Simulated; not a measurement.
# BaHo2CoO5, r2SCAN: a self-consistent calculation at fixed positions

Program: an electronic-structure code (development build), plane waves with its own PAW datasets. The cell is disordered. It was generated, and needn't be a real material.

## Input

Lengths are in Å, energies in eV and positions fractional. Keys for the starting density, mixing and convergence are left out.

```yaml
crystal:
  lattice:
    - [4.457372, 1.183522, -0.269991]
    - [0.132383, 5.181048, -0.123099]
    - [0.949407, 0.371038, 5.378303]
  atoms:
    - { symbol: Ba, position: [0.241616, 0.242149, 0.907159] }
    - { symbol: Ho, position: [0.827301, 0.439283, 0.484777] }
    - { symbol: Ho, position: [0.776369, 0.962962, 0.21628] }
    - { symbol: Co, position: [0.153848, 0.7703, 0.707121] }
    - { symbol: O, position: [0.28828, 0.766761, 0.077219] }
    - { symbol: O, position: [0.521773, 0.585132, 0.86745] }
    - { symbol: O, position: [0.737847, 0.779514, 0.843544] }
    - { symbol: O, position: [0.336037, 0.774656, 0.363306] }
    - { symbol: O, position: [0.392112, 0.292633, 0.457053] }
kpoints:
  mp_grid: { grid: [4, 4, 4], shift: [0.5, 0.0, 0.5] }
magnetization:
  spin_polarized: false
scf:
  occupations: { method: fermi_dirac }
  lower_state_search: standard
hamiltonian:
  pseudopotentials: { kind: paw }
  xc: r2scan
basis:
  ecutwfc: 500
```

## Result

- Free energy: -36587.5465 eV per cell, -4065.2829 eV per atom (its zero depends on the PAW datasets)
- Energy extrapolated to zero smearing: -36587.1482 eV per cell
- Valence electrons: 99
- k-points at the start of the run: 32
- Spin: not polarised

Electrons near each atom are the smooth valence density's integral over a sphere (radii in Å: Ba 1.40, Ho 1.40, Co 1.39, O 0.95). The spheres may overlap, only waves up to 11 Å⁻¹ are summed, and the values aren't ionic charges.

| Atom | Electrons |
|---|---|
| Ba 1 | 7.59 |
| Ho 2 | 19.06 |
| Ho 3 | 19.12 |
| Co 4 | 17.05 |
| O 5 | 5.68 |
| O 6 | 5.71 |
| O 7 | 5.66 |
| O 8 | 5.63 |
| O 9 | 5.65 |

Long-wave Fourier components of the smooth valence density, as its integral over the cell times exp(-iG·r), in electrons:

| h k l | d, Å | Re | Im |
|---|---|---|---|
| 0 0 1 | 5.429 | -9.90 | -0.11 |
| 0 1 0 | 4.973 | -0.55 | 19.4 |
| 1 0 0 | 4.401 | 5.42 | 6.17 |
| 1 1 0 | 3.874 | 10.2 | 3.45 |
| 0 1 1 | 3.692 | 7.21 | -5.13 |
| 0 1 -1 | 3.643 | 24.7 | 23.1 |
| 1 0 1 | 3.636 | 11.3 | -2.04 |
| 1 1 1 | 3.340 | 5.02 | 14.9 |
| 1 0 -1 | 3.236 | -24.2 | -9.59 |
| 1 1 -1 | 2.995 | -7.95 | 4.62 |
| 1 -1 0 | 2.917 | -7.35 | -2.40 |
| 0 0 2 | 2.715 | -4.83 | 4.38 |
| 1 -1 1 | 2.649 | 32.2 | 14.8 |
| 1 -1 -1 | 2.497 | -1.60 | 16.5 |

This state isn't known to be the ground state.
